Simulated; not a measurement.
# C2Cl6F6B2, a composed functional: a self-consistent calculation at fixed positions

Program: an electronic-structure code (development build), plane waves with its own PAW datasets. The cell is a known structure type with other elements put in, then strained and with its atoms displaced. It was generated, and needn't be a real material.

## Input

Lengths are in Å, energies in eV and positions fractional. Keys for the starting density, mixing and convergence are left out.

```yaml
crystal:
  lattice:
    - [5.74789, 4.642423, 0.001343]
    - [5.740006, -4.63264, 0.019793]
    - [0.280248, 0.012479, -6.140325]
  atoms:
    - { symbol: C, position: [0.35752, 0.350881, 0.246892] }
    - { symbol: C, position: [0.643186, 0.649361, 0.766197] }
    - { symbol: Cl, position: [0.302503, 0.960369, 0.196922] }
    - { symbol: Cl, position: [0.049085, 0.699636, 0.827946] }
    - { symbol: Cl, position: [0.695301, 0.050937, 0.818156] }
    - { symbol: Cl, position: [0.939483, 0.308266, 0.191382] }
    - { symbol: F, position: [0.376842, 0.370392, 0.030097] }
    - { symbol: F, position: [0.623227, 0.629675, 0.966295] }
    - { symbol: Cl, position: [0.175145, 0.168012, 0.641172] }
    - { symbol: Cl, position: [0.827819, 0.822749, 0.349367] }
    - { symbol: B, position: [0.196115, 0.188555, 0.323411] }
    - { symbol: B, position: [0.806997, 0.806594, 0.662182] }
    - { symbol: F, position: [0.522154, 0.289387, 0.32287] }
    - { symbol: F, position: [0.707933, 0.483859, 0.68184] }
    - { symbol: F, position: [0.480099, 0.709489, 0.685236] }
    - { symbol: F, position: [0.298193, 0.511304, 0.30309] }
kpoints:
  mp_grid: { grid: [3, 3, 3], shift: [0.5, 0.5, 0.5] }
magnetization:
  spin_polarized: false
scf:
  occupations: { method: fermi_dirac }
  lower_state_search: "off"
hamiltonian:
  pseudopotentials: { kind: paw }
  xc: { exchange: r2scan, correlation: pbe }
basis:
  ecutwfc: 500
```

## Result

- Free energy: -12175.5421 eV per cell, -760.9714 eV per atom (its zero depends on the PAW datasets)
- Energy extrapolated to zero smearing: -12175.3684 eV per cell
- Valence electrons: 98
- k-points at the start of the run: 14
- Spin: not polarised

Electrons near each atom are the smooth valence density's integral over a sphere (radii in Å: C 1.06, Cl 1.28, F 0.96, B 1.15). The spheres may overlap, only waves up to 11 Å⁻¹ are summed, and the values aren't ionic charges.

| Atom | Electrons |
|---|---|
| C 1 | 6.18 |
| C 2 | 6.14 |
| Cl 3 | 6.23 |
| Cl 4 | 6.11 |
| Cl 5 | 6.11 |
| Cl 6 | 6.10 |
| F 7 | 6.91 |
| F 8 | 7.01 |
| Cl 9 | 6.17 |
| Cl 10 | 6.19 |
| B 11 | 2.76 |
| B 12 | 2.58 |
| F 13 | 6.93 |
| F 14 | 6.91 |
| F 15 | 6.94 |
| F 16 | 7.04 |

Long-wave Fourier components of the smooth valence density, as its integral over the cell times exp(-iG·r), in electrons:

| h k l | d, Å | Re | Im |
|---|---|---|---|
| 1 0 0 | 7.219 | -15.8 | 0.49 |
| 0 1 0 | 7.208 | -14.5 | -0.41 |
| 0 0 1 | 6.141 | 2.67 | -0.75 |
| 1 1 0 | 5.739 | -2.89 | -0.14 |
| 1 0 1 | 4.750 | -21.0 | -0.26 |
| 0 1 1 | 4.732 | -22.7 | 0.97 |
| 1 -1 0 | 4.638 | 23.7 | -1.29 |
| 0 1 -1 | 4.619 | 14.4 | 0.69 |
| 1 0 -1 | 4.608 | 14.4 | 0.23 |
| 1 1 1 | 4.287 | 15.5 | 1.66 |
| 1 1 -1 | 4.104 | -14.4 | 0.93 |
| 1 -1 1 | 3.708 | -1.28 | 0.71 |
| 1 -1 -1 | 3.694 | 0.18 | 0.89 |
| 2 0 0 | 3.610 | -6.70 | 0.79 |

This state isn't known to be the ground state.
